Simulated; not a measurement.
# Ce4Pd3Sn4, PBE: a self-consistent calculation at fixed positions

Program: an electronic-structure code (development build), plane waves with its own PAW datasets. The cell is a crystal's, with a point defect. It was generated, and needn't be a real material.

## Input

Lengths are in Å, energies in eV and positions fractional. Keys for the starting density, mixing and convergence are left out.

```yaml
crystal:
  lattice:
    - [7.564191, 0.003217, 0.271384]
    - [0.0034, 8.15208, -0.239088]
    - [0.169426, -0.14122, 4.669085]
  atoms:
    - { symbol: Ce, position: [0.483836, 0.210117, 0.760149] }
    - { symbol: Ce, position: [0.500897, 0.817114, 0.277987] }
    - { symbol: Ce, position: [0.023907, 0.702931, 0.311184] }
    - { symbol: Ce, position: [0.960703, 0.299272, 0.752528] }
    - { symbol: Pd, position: [0.696464, 0.591205, 0.781586] }
    - { symbol: Pd, position: [0.325389, 0.414596, 0.23162] }
    - { symbol: Pd, position: [0.193253, 0.90563, 0.781052] }
    - { symbol: Sn, position: [0.811429, 0.88394, 0.760976] }
    - { symbol: Sn, position: [0.180641, 0.086108, 0.230978] }
    - { symbol: Sn, position: [0.686458, 0.421334, 0.231132] }
    - { symbol: Sn, position: [0.315304, 0.570062, 0.710129] }
kpoints:
  mp_grid: { grid: [3, 3, 4], shift: [0.0, 0.0, 0.0] }
magnetization:
  spin_polarized: false
scf:
  occupations: { method: fermi_dirac }
  lower_state_search: "off"
hamiltonian:
  pseudopotentials: { kind: paw }
  xc: pbe
basis:
  ecutwfc: 420
```

## Result

- Free energy: -71324.2893 eV per cell, -6484.0263 eV per atom (its zero depends on the PAW datasets)
- Energy extrapolated to zero smearing: -71323.8130 eV per cell
- Valence electrons: 158
- k-points at the start of the run: 19
- Spin: not polarised

Electrons near each atom are the smooth valence density's integral over a sphere (radii in Å: Ce 1.40, Pd 1.40, Sn 1.40). The spheres may overlap, only waves up to 11 Å⁻¹ are summed, and the values aren't ionic charges.

| Atom | Electrons |
|---|---|
| Ce 1 | 9.33 |
| Ce 2 | 9.29 |
| Ce 3 | 9.34 |
| Ce 4 | 9.28 |
| Pd 5 | 17.41 |
| Pd 6 | 17.41 |
| Pd 7 | 17.35 |
| Sn 8 | 12.41 |
| Sn 9 | 12.40 |
| Sn 10 | 12.43 |
| Sn 11 | 12.44 |

Long-wave Fourier components of the smooth valence density, as its integral over the cell times exp(-iG·r), in electrons:

| h k l | d, Å | Re | Im |
|---|---|---|---|
| 0 1 0 | 8.141 | -16.4 | 10.8 |
| 1 0 0 | 7.549 | -7.51 | -14.5 |
| 1 1 0 | 5.547 | 12.4 | -8.79 |
| 1 -1 0 | 5.524 | 27.6 | -19.1 |
| 0 0 1 | 4.654 | 4.58 | 14.8 |
| 0 1 -1 | 4.148 | 19.8 | -13.4 |
| 1 0 1 | 4.096 | -15.8 | 8.48 |
| 0 2 0 | 4.071 | 14.0 | 16.4 |
| 0 1 1 | 3.940 | -16.7 | 5.73 |
| 1 0 -1 | 3.840 | 13.1 | -4.34 |
| 2 0 0 | 3.775 | -31.6 | -4.39 |
| 1 -1 1 | 3.735 | 6.54 | -8.37 |
| 1 2 0 | 3.589 | -4.02 | -7.58 |
| 1 1 1 | 3.587 | 4.47 | 0.20 |

This state isn't known to be the ground state.
